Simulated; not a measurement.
# O6Ba2Tb2Ca2Si4Al4, PBE: a self-consistent calculation at fixed positions

Program: an electronic-structure code (development build), plane waves with its own PAW datasets. The cell is a stack of two films. It was generated, and needn't be a real material.

## Input

Lengths are in Å, energies in eV and positions fractional. Keys for the starting density, mixing and convergence are left out.

```yaml
crystal:
  lattice:
    - [5.903491, -0.207164, 0.060876]
    - [-2.563399, -5.305392, 0.13858]
    - [0.115903, -0.359342, 11.618197]
  atoms:
    - { symbol: O, position: [0.593312, 0.958821, 0.049019] }
    - { symbol: O, position: [0.458018, 0.085039, 0.284107] }
    - { symbol: O, position: [0.952016, 0.583593, 0.286258] }
    - { symbol: O, position: [0.088835, 0.457469, 0.043207] }
    - { symbol: Ba, position: [0.439637, 0.602543, 0.279459] }
    - { symbol: Ba, position: [0.102655, 0.932753, 0.057682] }
    - { symbol: Tb, position: [0.09223, 0.936415, 0.380557] }
    - { symbol: Tb, position: [0.762579, 0.264903, 0.171107] }
    - { symbol: O, position: [0.582262, 0.458998, 0.08561] }
    - { symbol: O, position: [0.940057, 0.083493, 0.253042] }
    - { symbol: Ca, position: [0.009636, 0.242294, 0.535369] }
    - { symbol: Ca, position: [0.004847, 0.747991, 0.800638] }
    - { symbol: Si, position: [0.679852, 0.567855, 0.53875] }
    - { symbol: Si, position: [0.331377, 0.912611, 0.53591] }
    - { symbol: Si, position: [0.333333, 0.424666, 0.79745] }
    - { symbol: Si, position: [0.682761, 0.069616, 0.794435] }
    - { symbol: Al, position: [0.998627, 0.252738, 0.917167] }
    - { symbol: Al, position: [0.49916, 0.740471, 0.675401] }
    - { symbol: Al, position: [0.504138, 0.249249, 0.92702] }
    - { symbol: Al, position: [0.508261, 0.249536, 0.666428] }
kpoints:
  mp_grid: { grid: [4, 4, 2], shift: [0.5, 0.0, 0.5] }
magnetization:
  spin_polarized: false
scf:
  occupations: { method: fermi_dirac }
  lower_state_search: "off"
hamiltonian:
  pseudopotentials: { kind: paw }
  xc: pbe
basis:
  ecutwfc: 420
```

## Result

- Free energy: -43510.6994 eV per cell, -2175.5350 eV per atom (its zero depends on the PAW datasets)
- Energy extrapolated to zero smearing: -43509.9646 eV per cell
- Valence electrons: 142
- k-points at the start of the run: 16
- Spin: not polarised

Electrons near each atom are the smooth valence density's integral over a sphere (radii in Å: O 0.95, Ba 1.40, Tb 1.40, Ca 1.40, Si 1.40, Al 1.40). The spheres may overlap, only waves up to 11 Å⁻¹ are summed, and the values aren't ionic charges.

| Atom | Electrons |
|---|---|
| O 1 | 5.50 |
| O 2 | 5.63 |
| O 3 | 5.57 |
| O 4 | 5.61 |
| Ba 5 | 7.36 |
| Ba 6 | 7.46 |
| Tb 7 | 17.39 |
| Tb 8 | 17.48 |
| O 9 | 5.57 |
| O 10 | 5.71 |
| Ca 11 | 8.42 |
| Ca 12 | 8.41 |
| Si 13 | 3.35 |
| Si 14 | 3.52 |
| Si 15 | 3.84 |
| Si 16 | 3.65 |
| Al 17 | 2.78 |
| Al 18 | 2.72 |
| Al 19 | 2.34 |
| Al 20 | 2.68 |

Long-wave Fourier components of the smooth valence density, as its integral over the cell times exp(-iG·r), in electrons:

| h k l | d, Å | Re | Im |
|---|---|---|---|
| 0 0 1 | 11.600 | 6.75 | -37.4 |
| 0 0 2 | 5.800 | -11.7 | -3.93 |
| 1 0 0 | 5.402 | 20.9 | 5.25 |
| 0 1 0 | 5.385 | 13.3 | -10.3 |
| 0 1 1 | 5.001 | -20.1 | -15.0 |
| 1 0 1 | 4.981 | -1.16 | 7.93 |
| 1 -1 0 | 4.941 | -7.64 | -12.4 |
| 1 0 -1 | 4.816 | -17.0 | 17.7 |
| 0 1 -1 | 4.774 | 0.91 | 0.70 |
| 1 -1 -1 | 4.572 | -8.17 | -3.84 |
| 1 -1 1 | 4.521 | -19.1 | 11.0 |
| 0 1 2 | 4.071 | -18.8 | 12.5 |
| 1 0 2 | 4.043 | 23.4 | 3.83 |
| 1 0 -2 | 3.869 | -17.4 | -23.3 |

This state isn't known to be the ground state.
